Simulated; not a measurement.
# NiV2Se4, a composed functional: a self-consistent calculation at fixed positions

Program: an electronic-structure code (development build), plane waves with its own PAW datasets. The cell matches entry 1008112 of the Crystallography Open Database, at 1.011 times its volume per atom.

## Input

Lengths are in Å, energies in eV and positions fractional. Keys for the starting density, mixing and convergence are left out.

```yaml
crystal:
  lattice:
    - [0.0, 3.45005, 0.0]
    - [3.082661, -1.725025, 0.0]
    - [0.303488, 0.0, -11.589881]
  atoms:
    - { symbol: Ni, position: [0.0, 0.0, 0.0] }
    - { symbol: V, position: [0.9543, 0.9086, 0.7408] }
    - { symbol: V, position: [0.0457, 0.0914, 0.2592] }
    - { symbol: Se, position: [0.3355, 0.671, 0.6375] }
    - { symbol: Se, position: [0.6645, 0.329, 0.3625] }
    - { symbol: Se, position: [0.338, 0.676, 0.1108] }
    - { symbol: Se, position: [0.662, 0.324, 0.8892] }
kpoints:
  mp_grid: { grid: [4, 4, 1], shift: [0, 0, 0] }
magnetization:
  spin_polarized: false
scf:
  occupations: { method: fermi_dirac, width: 0.107 }
hamiltonian:
  pseudopotentials: { kind: paw }
  xc: { exchange: pbe, correlation: pbe, exx: { coeff: 0.089 } }
basis:
  ecutwfc: 420
```

## Result

The hybrid ran on the mesh above. Its free energy and density were then corrected to a 6×6×2 mesh, by adding the change that a PBE run showed between the two meshes.

- Free energy: -33543.2099 eV per cell, -4791.8871 eV per atom (its zero depends on the PAW datasets)
- Valence electrons: 108
- k-points at the start of the run: 7
- Spin: not polarised

Electrons near each atom are the smooth valence density's integral over a sphere (radii in Å: Ni 1.38, V 1.40, Se 1.40). The spheres may overlap, only waves up to 11 Å⁻¹ are summed, and the values aren't ionic charges.

| Atom | Electrons |
|---|---|
| Ni 1 | 18.06 |
| V 2 | 12.53 |
| V 3 | 12.53 |
| Se 4 | 15.35 |
| Se 5 | 15.35 |
| Se 6 | 15.31 |
| Se 7 | 15.31 |

Long-wave Fourier components of the smooth valence density, as its integral over the cell times exp(-iG·r), in electrons:

| h k l | d, Å | Re | Im |
|---|---|---|---|
| 0 0 1 | 11.590 | 19.8 | 0.00 |
| 0 0 2 | 5.795 | -5.27 | 0.00 |
| 0 0 3 | 3.863 | 27.4 | 0.00 |
| 0 1 0 | 3.082 | 7.54 | 0.00 |
| 1 0 0 | 3.010 | 7.02 | 0.00 |
| 1 -1 0 | 3.010 | 7.02 | 0.00 |
| 0 1 1 | 2.998 | 0.79 | 0.00 |
| 0 1 -1 | 2.959 | 23.1 | 0.00 |
| 1 0 1 | 2.923 | 8.72 | 0.00 |
| 1 -1 -1 | 2.923 | 8.72 | 0.00 |
| 1 0 -1 | 2.905 | 13.3 | 0.00 |
| 1 -1 1 | 2.905 | 13.3 | 0.00 |
| 0 0 4 | 2.897 | -10.9 | 0.00 |
| 0 1 2 | 2.751 | 36.9 | 0.00 |

This state isn't known to be the ground state.
